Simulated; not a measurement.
# Br5Ti2, a composed functional: a self-consistent calculation at fixed positions

Program: an electronic-structure code (development build), plane waves with its own PAW datasets. The cell is a crystal's, with a point defect. It was generated, and needn't be a real material.

## Input

Lengths are in Å, energies in eV and positions fractional. Keys for the starting density, mixing and convergence are left out.

```yaml
crystal:
  lattice:
    - [6.644935, -0.012349, -0.120752]
    - [-3.333163, 5.414869, -0.070333]
    - [-3.441801, 1.664372, 6.260493]
  atoms:
    - { symbol: Br, position: [0.737779, 0.956192, 0.189953] }
    - { symbol: Br, position: [0.043073, 0.59765, 0.208714] }
    - { symbol: Br, position: [0.378159, 0.271661, 0.24671] }
    - { symbol: Br, position: [0.298697, 0.108363, 0.748431] }
    - { symbol: Br, position: [0.890802, 0.373686, 0.820133] }
    - { symbol: Ti, position: [0.315125, 0.659202, 0.964377] }
    - { symbol: Ti, position: [0.648974, 0.34323, 0.969832] }
kpoints:
  mp_grid: { grid: [4, 4, 3], shift: [0.0, 0.0, 0.0] }
magnetization:
  spin_polarized: false
scf:
  occupations: { method: fermi_dirac }
  lower_state_search: "off"
hamiltonian:
  pseudopotentials: { kind: paw }
  xc: { exchange: rpw86, correlation: pbe }
basis:
  ecutwfc: 420
```

## Result

- Free energy: -19134.7149 eV per cell, -2733.5307 eV per atom (its zero depends on the PAW datasets)
- Energy extrapolated to zero smearing: -19134.5292 eV per cell
- Valence electrons: 59
- k-points at the start of the run: 26
- Spin: not polarised

Electrons near each atom are the smooth valence density's integral over a sphere (radii in Å: Br 1.40, Ti 1.40). The spheres may overlap, only waves up to 11 Å⁻¹ are summed, and the values aren't ionic charges.

| Atom | Electrons |
|---|---|
| Br 1 | 6.14 |
| Br 2 | 6.10 |
| Br 3 | 6.06 |
| Br 4 | 6.23 |
| Br 5 | 6.33 |
| Ti 6 | 10.78 |
| Ti 7 | 11.24 |

Long-wave Fourier components of the smooth valence density, as its integral over the cell times exp(-iG·r), in electrons:

| h k l | d, Å | Re | Im |
|---|---|---|---|
| 0 0 1 | 6.235 | 26.3 | -1.65 |
| 1 -1 -1 | 5.438 | -16.0 | 5.57 |
| 1 0 0 | 5.323 | -6.37 | -2.59 |
| 0 1 0 | 5.259 | -10.3 | -7.79 |
| 1 0 -1 | 4.958 | -8.84 | 2.37 |
| 1 -1 0 | 4.835 | -11.4 | -5.06 |
| 0 1 1 | 4.586 | -5.73 | -1.56 |
| 0 1 -1 | 3.622 | -13.4 | 0.84 |
| 1 -1 -2 | 3.620 | -7.54 | 7.87 |
| 1 0 1 | 3.506 | -4.16 | 0.55 |
| 2 -1 -1 | 3.321 | 10.5 | -4.22 |
| 1 0 -2 | 3.202 | -8.55 | 4.21 |
| 1 -2 -1 | 3.174 | 5.24 | -0.44 |
| 1 1 0 | 3.160 | 7.17 | 4.73 |

This state isn't known to be the ground state.
